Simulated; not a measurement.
# Ag12I4S12Hg, r2SCAN: a self-consistent calculation at fixed positions

Program: an electronic-structure code (development build), plane waves with its own PAW datasets. The cell is a crystal's, with a point defect. It was generated, and needn't be a real material.

## Input

Lengths are in Å, energies in eV and positions fractional. Keys for the starting density, mixing and convergence are left out.

```yaml
crystal:
  lattice:
    - [12.069862, 7.254577, 6.251847]
    - [-5.719096, 3.242805, 2.947688]
    - [-0.175055, -6.893002, 3.061911]
  atoms:
    - { symbol: Ag, position: [0.237055, 0.267893, 0.906108] }
    - { symbol: Ag, position: [0.729026, 0.281559, 0.911317] }
    - { symbol: Ag, position: [0.462884, 0.459463, 0.269606] }
    - { symbol: Ag, position: [0.959188, 0.451939, 0.269366] }
    - { symbol: Ag, position: [0.136921, 0.927516, 0.466134] }
    - { symbol: Ag, position: [0.639268, 0.921444, 0.458001] }
    - { symbol: Ag, position: [0.210484, 0.77618, 0.950537] }
    - { symbol: Ag, position: [0.705013, 0.764807, 0.95192] }
    - { symbol: Ag, position: [0.386744, 0.943229, 0.396456] }
    - { symbol: Ag, position: [0.886617, 0.970912, 0.40838] }
    - { symbol: Ag, position: [0.475191, 0.429697, 0.773446] }
    - { symbol: Ag, position: [0.982183, 0.390775, 0.76654] }
    - { symbol: I, position: [0.001359, 0.007876, 0.004776] }
    - { symbol: I, position: [0.499976, 0.005618, 0.00165] }
    - { symbol: I, position: [0.247105, 0.499606, 0.492171] }
    - { symbol: I, position: [0.747651, 0.516748, 0.51157] }
    - { symbol: S, position: [0.2989, 0.229042, 0.273815] }
    - { symbol: S, position: [0.786796, 0.226275, 0.232473] }
    - { symbol: S, position: [0.139212, 0.577181, 0.248461] }
    - { symbol: S, position: [0.635864, 0.579515, 0.237843] }
    - { symbol: S, position: [0.119904, 0.259068, 0.563736] }
    - { symbol: S, position: [0.617895, 0.251383, 0.586566] }
    - { symbol: S, position: [0.382462, 0.730366, 0.054713] }
    - { symbol: S, position: [0.879778, 0.719599, 0.071173] }
    - { symbol: S, position: [0.359624, 0.084021, 0.763295] }
    - { symbol: S, position: [0.866266, 0.092948, 0.749809] }
    - { symbol: S, position: [0.033111, 0.739184, 0.736528] }
    - { symbol: S, position: [0.534953, 0.766163, 0.718429] }
    - { symbol: Hg, position: [0.615161, 0.615599, 0.616475] }
kpoints:
  mp_grid: { grid: [2, 3, 3], shift: [0.5, 0.0, 0.5] }
magnetization:
  spin_polarized: false
scf:
  occupations: { method: methfessel_paxton, width: 0.0188 }
  lower_state_search: "off"
hamiltonian:
  pseudopotentials: { kind: paw }
  xc: r2scan
basis:
  ecutwfc: 500
```

## Result

- Free energy: -146042.0049 eV per cell, -5035.9312 eV per atom (its zero depends on the PAW datasets)
- Energy extrapolated to zero smearing: -146042.0049 eV per cell
- Valence electrons: 388
- k-points at the start of the run: 9
- Spin: not polarised

Electrons near each atom are the smooth valence density's integral over a sphere (radii in Å: Ag 1.40, I 1.40, S 1.32, Hg 1.40). The spheres may overlap, only waves up to 11 Å⁻¹ are summed, and the values aren't ionic charges.

| Atom | Electrons |
|---|---|
| Ag 1 | 17.82 |
| Ag 2 | 17.94 |
| Ag 3 | 17.89 |
| Ag 4 | 17.81 |
| Ag 5 | 17.89 |
| Ag 6 | 17.97 |
| Ag 7 | 17.82 |
| Ag 8 | 18.06 |
| Ag 9 | 17.80 |
| Ag 10 | 17.82 |
| Ag 11 | 17.90 |
| Ag 12 | 17.98 |
| I 13 | 14.92 |
| I 14 | 14.99 |
| I 15 | 15.01 |
| I 16 | 15.08 |
| S 17 | 5.14 |
| S 18 | 5.16 |
| S 19 | 5.20 |
| S 20 | 5.20 |
| S 21 | 5.20 |
| S 22 | 5.32 |
| S 23 | 5.14 |
| S 24 | 5.08 |
| S 25 | 5.10 |
| S 26 | 5.17 |
| S 27 | 5.13 |
| S 28 | 5.79 |
| Hg 29 | 19.36 |

Long-wave Fourier components of the smooth valence density, as its integral over the cell times exp(-iG·r), in electrons:

| h k l | d, Å | Re | Im |
|---|---|---|---|
| 1 0 0 | 13.947 | -16.3 | 12.3 |
| 1 0 -1 | 7.275 | 15.2 | 0.04 |
| 2 0 0 | 6.973 | 0.86 | -17.3 |
| 1 -1 0 | 6.936 | 20.8 | 5.17 |
| 0 0 1 | 6.859 | -13.5 | 13.6 |
| 0 1 0 | 6.624 | -12.9 | 8.60 |
| 2 0 -1 | 6.107 | -35.8 | 21.4 |
| 2 -1 0 | 5.866 | -35.9 | 15.3 |
| 0 1 -1 | 5.770 | -5.69 | 2.25 |
| 1 0 1 | 5.431 | -0.68 | -15.9 |
| 1 1 -1 | 5.359 | -13.7 | 8.65 |
| 1 1 0 | 5.340 | 4.59 | -24.8 |
| 1 -1 1 | 5.304 | -13.7 | 8.47 |
| 3 0 -1 | 4.713 | 4.27 | -18.7 |

This state isn't known to be the ground state.
